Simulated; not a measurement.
# Ir4Ce2, r2SCAN: a self-consistent calculation at fixed positions

Program: an electronic-structure code (development build), plane waves with its own PAW datasets. The cell is a known structure type with other elements put in, at an estimated volume. It was generated, and needn't be a real material.

## Input

Lengths are in Å, energies in eV and positions fractional. Keys for the starting density, mixing and convergence are left out.

```yaml
crystal:
  lattice:
    - [0.0, 3.942228, 3.942228]
    - [3.942228, 0.0, 3.942228]
    - [3.942228, 3.942228, 0.0]
  atoms:
    - { symbol: Ir, position: [0.625, 0.625, 0.625] }
    - { symbol: Ir, position: [0.125, 0.625, 0.625] }
    - { symbol: Ir, position: [0.625, 0.625, 0.125] }
    - { symbol: Ir, position: [0.625, 0.125, 0.625] }
    - { symbol: Ce, position: [0.0, 0.0, 0.0] }
    - { symbol: Ce, position: [0.25, 0.25, 0.25] }
kpoints:
  mp_grid: { grid: [4, 4, 4], shift: [0.0, 0.0, 0.0] }
magnetization:
  spin_polarized: false
scf:
  occupations: { method: fermi_dirac, width: 0.1346 }
  lower_state_search: standard
hamiltonian:
  pseudopotentials: { kind: paw }
  xc: r2scan
basis:
  ecutwfc: 500
```

## Result

- Free energy: -60978.6672 eV per cell, -10163.1112 eV per atom (its zero depends on the PAW datasets)
- Energy extrapolated to zero smearing: -60978.3398 eV per cell
- Valence electrons: 92
- k-points at the start of the run: 8
- Spin: not polarised

Electrons near each atom are the smooth valence density's integral over a sphere (radii in Å: Ir 1.40, Ce 1.40). The spheres may overlap, only waves up to 11 Å⁻¹ are summed, and the values aren't ionic charges.

| Atom | Electrons |
|---|---|
| Ir 1 | 15.92 |
| Ir 2 | 15.92 |
| Ir 3 | 15.92 |
| Ir 4 | 15.92 |
| Ce 5 | 9.29 |
| Ce 6 | 9.29 |

Long-wave Fourier components of the smooth valence density, as its integral over the cell times exp(-iG·r), in electrons:

| h k l | d, Å | Re | Im |
|---|---|---|---|
| 1 1 1 | 4.552 | -11.3 | -11.3 |
| 0 0 1 | 4.552 | -11.3 | 11.3 |
| 0 1 0 | 4.552 | -11.3 | 11.3 |
| 1 0 0 | 4.552 | -11.3 | 11.3 |
| 1 1 2 | 2.788 | 7.68 | 0.00 |
| 1 2 1 | 2.788 | 7.68 | 0.00 |
| 1 -1 0 | 2.788 | 7.68 | 0.00 |
| 2 1 1 | 2.788 | 7.68 | 0.00 |
| 0 1 -1 | 2.788 | 7.68 | 0.00 |
| 1 0 -1 | 2.788 | 7.68 | 0.00 |
| 0 1 2 | 2.377 | 13.4 | 13.4 |
| 0 2 1 | 2.377 | 13.4 | 13.4 |
| 1 0 2 | 2.377 | 13.4 | 13.4 |
| 1 2 0 | 2.377 | 13.4 | 13.4 |

This state isn't known to be the ground state.
